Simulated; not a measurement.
# ReLuBa2O6, PBEsol +U with spin-orbit coupling: a self-consistent calculation at fixed positions

Program: an electronic-structure code (development build), plane waves with its own PAW datasets. The cell is a known structure type with other elements put in, at an estimated volume. It was generated, and needn't be a real material.

## Input

Lengths are in Å, energies in eV and positions fractional. Keys for the starting density, mixing and convergence are left out.

```yaml
crystal:
  lattice:
    - [0.0, 4.12752695, 4.12752695]
    - [4.12752695, 0.0, 4.12752695]
    - [4.12752695, 4.12752695, 0.0]
  atoms:
    - { symbol: Re, position: [0.0, 0.0, 0.0] }
    - { symbol: Lu, position: [0.5, 0.5, 0.5] }
    - { symbol: Ba, position: [0.25, 0.25, 0.25] }
    - { symbol: Ba, position: [0.75, 0.75, 0.75] }
    - { symbol: O, position: [0.766503408, 0.233496592, 0.233496592] }
    - { symbol: O, position: [0.233496592, 0.766503408, 0.766503408] }
    - { symbol: O, position: [0.233496592, 0.766503408, 0.233496592] }
    - { symbol: O, position: [0.766503408, 0.233496592, 0.766503408] }
    - { symbol: O, position: [0.233496592, 0.233496592, 0.766503408] }
    - { symbol: O, position: [0.766503408, 0.766503408, 0.233496592] }
kpoints:
  mp_grid: { grid: [4, 4, 4], shift: [0.0, 0.0, 0.0] }
magnetization:
  noncollinear: true
  spin_orbit: true
scf:
  occupations: { method: fermi_dirac, width: 0.0835 }
hamiltonian:
  pseudopotentials: { kind: paw_fr }
  xc: pbesol
  hubbard:
    projectors: all-electron-ortho-atomic
    sites: [{ species: Re, l: d, u: 2.71, j: 0.54 }]
basis:
  ecutwfc: 420
```

## Result

- Free energy: -40501.0851 eV per cell, -4050.1085 eV per atom (its zero depends on the PAW datasets)
- Energy extrapolated to zero smearing: -40501.0376 eV per cell
- Valence electrons: 96
- k-points at the start of the run: 8
- Spin: spinor wavefunctions, with every site's spin moment under 0.01 μB

Electrons near each atom are the smooth valence density's integral over a sphere (radii in Å: Re 1.40, Lu 1.40, Ba 1.40, O 0.95). The spheres may overlap, only waves up to 11 Å⁻¹ are summed, and the values aren't ionic charges.

| Atom | Electrons |
|---|---|
| Re 1 | 14.75 |
| Lu 2 | 23.29 |
| Ba 3 | 7.38 |
| Ba 4 | 7.38 |
| O 5 | 5.73 |
| O 6 | 5.73 |
| O 7 | 5.73 |
| O 8 | 5.73 |
| O 9 | 5.73 |
| O 10 | 5.73 |

Eigenvalues of the Hubbard occupation matrices (spin and orbital together):

- Re 1 5d: 0.36 0.36 0.40 0.40 0.40 0.40 0.67 0.67 0.67 0.67

Long-wave Fourier components of the smooth valence density, as its integral over the cell times exp(-iG·r), in electrons:

| h k l | d, Å | Re | Im |
|---|---|---|---|
| 0 0 1 | 4.766 | -6.30 | 0.00 |
| 0 1 0 | 4.766 | -6.30 | 0.00 |
| 1 0 0 | 4.766 | -6.30 | 0.00 |
| 1 1 1 | 4.766 | -6.30 | 0.00 |
| 0 1 1 | 4.128 | 30.3 | 0.00 |
| 1 0 1 | 4.128 | 30.3 | 0.00 |
| 1 1 0 | 4.128 | 30.3 | 0.00 |
| 1 2 1 | 2.919 | 22.8 | 0.00 |
| 2 1 1 | 2.919 | 22.8 | 0.00 |
| 0 1 -1 | 2.919 | 22.8 | 0.00 |
| 1 0 -1 | 2.919 | 22.8 | 0.00 |
| 1 1 2 | 2.919 | 22.8 | 0.00 |
| 1 -1 0 | 2.919 | 22.8 | 0.00 |
| 0 1 2 | 2.489 | -9.56 | 0.00 |

A later search on this cell and these settings reached a state 31 meV per atom lower, so the state above isn't the ground state.
